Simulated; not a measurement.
# Ti2S2, PBE +U: a self-consistent calculation at fixed positions

Program: an electronic-structure code (development build), plane waves with its own PAW datasets. The cell is a known structure type with other elements put in, at an estimated volume. It was generated, and needn't be a real material.

## Input

Lengths are in Å, energies in eV and positions fractional. Keys for the starting density, mixing and convergence are left out.

```yaml
crystal:
  lattice:
    - [5.3083523, 2.65417615, 2.65417615]
    - [2.65417615, 5.3083523, 2.65417615]
    - [2.65417615, 2.65417615, 5.3083523]
  atoms:
    - { symbol: Ti, position: [0.0, 0.0, 0.0], spin: 2.0 }
    - { symbol: Ti, position: [0.5, 0.5, 0.5], spin: -2.0 }
    - { symbol: S, position: [0.25, 0.25, 0.25] }
    - { symbol: S, position: [0.75, 0.75, 0.75] }
kpoints:
  mp_grid: { grid: [6, 6, 6], shift: [0.5, 0.5, 0.5] }
magnetization:
  spin_polarized: true
scf:
  occupations: { method: gaussian, width: 0.0375 }
hamiltonian:
  pseudopotentials: { kind: paw }
  xc: pbe
  hubbard:
    projectors: all-electron-ortho-atomic
    sites: [{ species: Ti, l: d, u_eff: 4.38 }]
basis:
  ecutwfc: 420
```

## Result

- Free energy: -6803.4049 eV per cell, -1700.8512 eV per atom (its zero depends on the PAW datasets)
- Energy extrapolated to zero smearing: -6803.4049 eV per cell
- Valence electrons: 36
- k-points at the start of the run: 108 (the crystal's symmetry wasn't imposed)
- Spin: collinear
- Total spin moment of the cell: about 0.0 μB

Electrons near each atom are the smooth valence density's integral over a sphere (radii in Å: Ti 1.40, S 1.32). The spheres may overlap, only waves up to 11 Å⁻¹ are summed, and the values aren't ionic charges. The spin moments are the program's own, from other spheres that don't overlap.

| Atom | Electrons | Spin moment, μB |
|---|---|---|
| Ti 1 | 10.65 | 1.59 |
| Ti 2 | 10.65 | -1.59 |
| S 3 | 5.51 | 0.00 |
| S 4 | 5.51 | 0.00 |

Long-wave Fourier components of the smooth valence density, as the integral over the cell of the density times exp(-iG·r), in electrons:

| h k l | d, Å | Re | Im |
|---|---|---|---|
| 0 1 1 | 3.065 | 9.23 | 0.00 |
| 1 0 1 | 3.065 | 9.23 | 0.00 |
| 1 1 0 | 3.065 | 9.35 | 0.00 |
| 2 2 2 | 3.065 | 9.23 | 0.00 |
| 1 1 2 | 2.654 | 17.4 | 0.00 |
| 1 2 1 | 2.654 | 17.4 | 0.00 |
| 2 1 1 | 2.654 | 17.4 | 0.00 |
| 0 1 -1 | 1.877 | 10.4 | 0.00 |
| 1 0 -1 | 1.877 | 10.4 | 0.00 |
| 1 -1 0 | 1.877 | 9.98 | 0.00 |
| 2 3 3 | 1.877 | 9.97 | 0.00 |
| 3 2 3 | 1.877 | 9.97 | 0.00 |
| 3 3 2 | 1.877 | 10.4 | 0.00 |
| 0 0 2 | 1.601 | 6.85 | 0.00 |

This state isn't known to be the ground state.
